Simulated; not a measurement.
# SC4H7F3, r2SCAN: a self-consistent calculation at fixed positions

Program: an electronic-structure code (development build), plane waves with its own PAW datasets. The system is an isolated atom, molecule or cluster in a periodic box.

## Input

Lengths are in Å, energies in eV and positions fractional. Keys for the starting density, mixing and convergence are left out.

```yaml
crystal:
  lattice:
    - [11.899334, 0.0, 0.0]
    - [0.0, 11.44906, 0.0]
    - [0.0, 0.0, 11.279542]
  atoms:
    - { symbol: S, position: [0.462121419, 0.623700896, 0.356712427] }
    - { symbol: C, position: [0.48212023, 0.471392593, 0.403646256] }
    - { symbol: C, position: [0.390350825, 0.443785772, 0.494903472] }
    - { symbol: C, position: [0.603099313, 0.460558303, 0.461969612] }
    - { symbol: C, position: [0.589296019, 0.509740108, 0.59594234] }
    - { symbol: H, position: [0.562739109, 0.675439664, 0.391501495] }
    - { symbol: H, position: [0.484896323, 0.416864184, 0.329438106] }
    - { symbol: H, position: [0.382054775, 0.497341274, 0.564777134] }
    - { symbol: F, position: [0.430726042, 0.324560336, 0.535295831] }
    - { symbol: H, position: [0.312278879, 0.424723411, 0.446667618] }
    - { symbol: H, position: [0.634096978, 0.390616742, 0.474046644] }
    - { symbol: H, position: [0.655613433, 0.520229401, 0.419240163] }
    - { symbol: F, position: [0.547331426, 0.444306276, 0.670561894] }
    - { symbol: F, position: [0.546131904, 0.617151785, 0.594013521] }
    - { symbol: H, position: [0.687721121, 0.533218162, 0.617801219] }
kpoints:
  mp_grid: { grid: [1, 1, 1], shift: [0.0, 0.0, 0.0] }
magnetization:
  spin_polarized: false
scf:
  occupations: { method: fermi_dirac }
  lower_state_search: "off"
hamiltonian:
  pseudopotentials: { kind: paw }
  xc: r2scan
basis:
  ecutwfc: 500
```

## Result

- Free energy: -4449.8446 eV per cell, -296.6563 eV per atom (its zero depends on the PAW datasets)
- Energy extrapolated to zero smearing: -4449.8446 eV per cell
- Valence electrons: 50
- k-points at the start of the run: 1
- Spin: not polarised

Electrons near each atom are the smooth valence density's integral over a sphere (radii in Å: S 1.32, C 1.06, H 0.66, F 0.96). The spheres may overlap, only waves up to 11 Å⁻¹ are summed, and the values aren't ionic charges.

| Atom | Electrons |
|---|---|
| S 1 | 5.61 |
| C 2 | 4.51 |
| C 3 | 4.59 |
| C 4 | 4.79 |
| C 5 | 5.71 |
| H 6 | 0.72 |
| H 7 | 0.94 |
| H 8 | 1.00 |
| F 9 | 6.74 |
| H 10 | 0.88 |
| H 11 | 1.18 |
| H 12 | 0.95 |
| F 13 | 7.02 |
| F 14 | 6.91 |
| H 15 | 0.78 |

Long-wave Fourier components of the smooth valence density, as the integral over the cell of the density times exp(-iG·r), in electrons:

| h k l | d, Å | Re | Im |
|---|---|---|---|
| 1 0 0 | 11.899 | -42.7 | 2.27 |
| 0 1 0 | 11.449 | -39.2 | -2.96 |
| 0 0 1 | 11.280 | -38.5 | 4.60 |
| 1 1 0 | 8.250 | 29.9 | -1.49 |
| 1 -1 0 | 8.250 | 36.5 | -5.44 |
| 1 0 1 | 8.186 | 28.4 | -4.98 |
| 1 0 -1 | 8.186 | 36.5 | 3.31 |
| 0 1 1 | 8.035 | 32.7 | -0.44 |
| 0 1 -1 | 8.035 | 26.9 | 8.03 |
| 1 1 1 | 6.659 | -20.4 | 1.75 |
| 1 1 -1 | 6.659 | -22.2 | -3.15 |
| 1 -1 1 | 6.659 | -21.8 | 9.85 |
| 1 -1 -1 | 6.659 | -34.7 | -0.37 |
| 2 0 0 | 5.950 | 25.9 | -3.39 |

This state isn't known to be the ground state.
